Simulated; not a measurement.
# Y4F4S4, a composed functional: a self-consistent calculation at fixed positions

Program: an electronic-structure code (development build), plane waves with its own PAW datasets. The cell matches entry 1521891 of the Crystallography Open Database, at 1.020 times its volume per atom.

## Input

Lengths are in Å, energies in eV and positions fractional. Keys for the starting density, mixing and convergence are left out.

```yaml
crystal:
  lattice:
    - [4.078616, 0.0, 0.0]
    - [-2.039308, 3.532186, 0.0]
    - [0.0, 0.0, 16.782397]
  atoms:
    - { symbol: "Y", position: [0.3333, 0.6667, 0.25] }
    - { symbol: "Y", position: [0.6666, 0.3333, 0.75] }
    - { symbol: F, position: [0.3333, 0.6667, 0.75] }
    - { symbol: F, position: [0.6666, 0.3333, 0.25] }
    - { symbol: S, position: [0.3333, 0.6667, 0.08523] }
    - { symbol: S, position: [0.6666, 0.3333, 0.58523] }
    - { symbol: S, position: [0.3333, 0.6667, 0.41477] }
    - { symbol: S, position: [0.6667, 0.3334, 0.91477] }
    - { symbol: F, position: [0.0, 0.0, 0.25] }
    - { symbol: F, position: [0.0, 0.0, 0.75] }
    - { symbol: "Y", position: [0.0, 0.0, 0.0] }
    - { symbol: "Y", position: [0.0, 0.0, 0.5] }
kpoints:
  mp_grid: { grid: [5, 5, 1], shift: [0.0, 0.0, 0.5] }
magnetization:
  spin_polarized: false
scf:
  occupations: { method: fermi_dirac }
  lower_state_search: "off"
hamiltonian:
  pseudopotentials: { kind: paw }
  xc: { exchange: { pbe: 0.59, rpw86: 0.41 }, correlation: pbesol }
basis:
  ecutwfc: 420
```

## Result

- Free energy: -22405.7391 eV per cell, -1867.1449 eV per atom (its zero depends on the PAW datasets)
- Energy extrapolated to zero smearing: -22405.7391 eV per cell
- Valence electrons: 96
- k-points at the start of the run: 13
- Spin: not polarised

Electrons near each atom are the smooth valence density's integral over a sphere (radii in Å: Y 1.40, F 0.96, S 1.32). The spheres may overlap, only waves up to 11 Å⁻¹ are summed, and the values aren't ionic charges.

| Atom | Electrons |
|---|---|
| Y 1 | 8.74 |
| Y 2 | 8.74 |
| F 3 | 6.74 |
| F 4 | 6.74 |
| S 5 | 5.44 |
| S 6 | 5.44 |
| S 7 | 5.44 |
| S 8 | 5.44 |
| F 9 | 6.74 |
| F 10 | 6.74 |
| Y 11 | 8.80 |
| Y 12 | 8.80 |

Long-wave Fourier components of the smooth valence density, as its integral over the cell times exp(-iG·r), in electrons:

| h k l | d, Å | Re | Im |
|---|---|---|---|
| 0 0 2 | 8.391 | -16.7 | 0.00 |
| 0 0 4 | 4.196 | 44.2 | 0.00 |
| 0 1 0 | 3.532 | 5.17 | 0.00 |
| 1 0 0 | 3.532 | 5.16 | 0.00 |
| 1 -1 0 | 3.532 | 5.16 | -0.01 |
| 0 1 1 | 3.457 | 6.08 | 0.00 |
| 0 1 -1 | 3.457 | -6.08 | 0.00 |
| 1 0 1 | 3.457 | -6.08 | 0.00 |
| 1 0 -1 | 3.457 | 6.08 | 0.00 |
| 1 -1 1 | 3.457 | 6.08 | 0.00 |
| 1 -1 -1 | 3.457 | -6.08 | 0.00 |
| 0 1 2 | 3.256 | 8.32 | 0.00 |
| 0 1 -2 | 3.256 | 8.32 | 0.00 |
| 1 0 2 | 3.256 | 8.33 | 0.00 |

This state isn't known to be the ground state.
